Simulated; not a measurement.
# Al8Zr4, r2SCAN: a self-consistent calculation at fixed positions

Program: an electronic-structure code (development build), plane waves with its own PAW datasets. The cell is a known structure type with other elements put in, then strained and with its atoms displaced. It was generated, and needn't be a real material.

## Input

Lengths are in Å, energies in eV and positions fractional. Keys for the starting density, mixing and convergence are left out.

```yaml
crystal:
  lattice:
    - [2.656101, 4.575677, -0.066432]
    - [-2.629086, 4.56008, -0.002729]
    - [-0.103296, -0.064748, 8.352989]
  atoms:
    - { symbol: Al, position: [0.82863, 0.829132, 0.246346] }
    - { symbol: Al, position: [0.119841, 0.646235, 0.745596] }
    - { symbol: Al, position: [0.332595, 0.843882, 0.251883] }
    - { symbol: Al, position: [0.17758, 0.124231, 0.794632] }
    - { symbol: Al, position: [0.818819, 0.369466, 0.271974] }
    - { symbol: Al, position: [0.715862, 0.093112, 0.756855] }
    - { symbol: Zr, position: [0.337235, 0.317679, 0.081107] }
    - { symbol: Zr, position: [0.661628, 0.673699, 0.555614] }
    - { symbol: Zr, position: [0.325922, 0.374897, 0.436664] }
    - { symbol: Zr, position: [0.665018, 0.668131, 0.922632] }
    - { symbol: Al, position: [0.030411, 0.965128, 0.978791] }
    - { symbol: Al, position: [0.032046, 0.965094, 0.492027] }
kpoints:
  mp_grid: { grid: [4, 4, 2], shift: [0.5, 0.5, 0.0] }
magnetization:
  spin_polarized: false
scf:
  occupations: { method: cold, width: 0.0874 }
  lower_state_search: "off"
hamiltonian:
  pseudopotentials: { kind: paw }
  xc: r2scan
basis:
  ecutwfc: 500
```

## Result

- Free energy: -21106.4905 eV per cell, -1758.8742 eV per atom (its zero depends on the PAW datasets)
- Energy extrapolated to zero smearing: -21106.4901 eV per cell
- Valence electrons: 72
- k-points at the start of the run: 16
- Spin: not polarised

Electrons near each atom are the smooth valence density's integral over a sphere (radii in Å: Al 1.40, Zr 1.40). The spheres may overlap, only waves up to 11 Å⁻¹ are summed, and the values aren't ionic charges.

| Atom | Electrons |
|---|---|
| Al 1 | 2.46 |
| Al 2 | 2.59 |
| Al 3 | 2.49 |
| Al 4 | 2.63 |
| Al 5 | 2.44 |
| Al 6 | 2.60 |
| Zr 7 | 10.08 |
| Zr 8 | 10.15 |
| Zr 9 | 10.14 |
| Zr 10 | 10.14 |
| Al 11 | 2.69 |
| Al 12 | 2.46 |

Long-wave Fourier components of the smooth valence density, as its integral over the cell times exp(-iG·r), in electrons:

| h k l | d, Å | Re | Im |
|---|---|---|---|
| 0 0 1 | 8.350 | -0.75 | -0.58 |
| 1 0 0 | 4.585 | -12.3 | -0.38 |
| 1 1 0 | 4.567 | -12.5 | 0.51 |
| 0 1 0 | 4.563 | -12.9 | 2.79 |
| 0 0 2 | 4.175 | 15.6 | 2.09 |
| 1 0 -1 | 4.069 | 9.88 | -1.05 |
| 1 1 -1 | 4.033 | -10.7 | -0.88 |
| 0 1 1 | 4.027 | -6.80 | -0.24 |
| 1 1 1 | 3.982 | 7.51 | -1.19 |
| 0 1 -1 | 3.982 | 12.3 | -3.40 |
| 1 0 1 | 3.971 | -9.40 | 0.91 |
| 1 0 -2 | 3.132 | -6.17 | -0.80 |
| 1 1 -2 | 3.105 | -7.98 | -1.81 |
| 0 1 2 | 3.101 | -10.0 | -0.09 |

This state isn't known to be the ground state.
